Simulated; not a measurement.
# GeCa2Cl6, a composed functional: a self-consistent calculation at fixed positions

Program: an electronic-structure code (development build), plane waves with its own PAW datasets. The cell is a known structure type with other elements put in, at an estimated volume, with no exact symmetry. It was generated, and needn't be a real material.

## Input

Lengths are in Å, energies in eV and positions fractional. Keys for the starting density, mixing and convergence are left out.

```yaml
crystal:
  lattice:
    - [-0.02994009, 4.78682739, 4.77632042]
    - [4.7970697, -0.03957402, 4.78595434]
    - [4.7903216, 4.78971523, -0.03282692]
  atoms:
    - { symbol: Ge, position: [0.002077, 0.991014, 0.006265] }
    - { symbol: Ca, position: [0.258999, 0.229796, 0.256653] }
    - { symbol: Ca, position: [0.722776, 0.757661, 0.760069] }
    - { symbol: Cl, position: [0.768056, 0.220565, 0.25859] }
    - { symbol: Cl, position: [0.223843, 0.752117, 0.265406] }
    - { symbol: Cl, position: [0.297427, 0.756603, 0.694666] }
    - { symbol: Cl, position: [0.727941, 0.26773, 0.760358] }
    - { symbol: Cl, position: [0.268328, 0.235006, 0.740846] }
    - { symbol: Cl, position: [0.778121, 0.724376, 0.206894] }
kpoints:
  mp_grid: { grid: [3, 3, 3], shift: [0.5, 0.0, 0.0] }
magnetization:
  spin_polarized: false
scf:
  occupations: { method: fermi_dirac, width: 0.1295 }
  lower_state_search: "off"
hamiltonian:
  pseudopotentials: { kind: paw }
  xc: { exchange: { pbe: 0.9, slater: 0.1 }, correlation: vwn5 }
basis:
  ecutwfc: 420
```

## Result

- Free energy: -14550.7706 eV per cell, -1616.7523 eV per atom (its zero depends on the PAW datasets)
- Energy extrapolated to zero smearing: -14550.7633 eV per cell
- Valence electrons: 76
- k-points at the start of the run: 14
- Spin: not polarised

Electrons near each atom are the smooth valence density's integral over a sphere (radii in Å: Ge 1.40, Ca 1.40, Cl 1.28). The spheres may overlap, only waves up to 11 Å⁻¹ are summed, and the values aren't ionic charges.

| Atom | Electrons |
|---|---|
| Ge 1 | 13.06 |
| Ca 2 | 8.12 |
| Ca 3 | 8.14 |
| Cl 4 | 6.30 |
| Cl 5 | 6.30 |
| Cl 6 | 6.24 |
| Cl 7 | 6.26 |
| Cl 8 | 6.27 |
| Cl 9 | 6.29 |

Long-wave Fourier components of the smooth valence density, as its integral over the cell times exp(-iG·r), in electrons:

| h k l | d, Å | Re | Im |
|---|---|---|---|
| 0 1 0 | 5.569 | 13.9 | 0.83 |
| 0 0 1 | 5.559 | 11.0 | -0.46 |
| 1 0 0 | 5.555 | 9.78 | -0.11 |
| 1 1 1 | 5.509 | 11.7 | -0.03 |
| 0 1 1 | 4.809 | 7.77 | -0.34 |
| 1 0 1 | 4.808 | 8.10 | -1.87 |
| 1 1 0 | 4.797 | 7.76 | -1.23 |
| 1 -1 0 | 3.413 | 14.0 | -2.28 |
| 0 1 -1 | 3.411 | 13.5 | 1.61 |
| 1 0 -1 | 3.405 | 15.0 | 8.87 |
| 1 2 1 | 3.388 | 14.4 | -1.72 |
| 1 1 2 | 3.387 | 13.7 | 1.41 |
| 2 1 1 | 3.381 | 13.8 | -1.77 |
| 1 -1 1 | 2.910 | 9.49 | -1.15 |

This state isn't known to be the ground state.
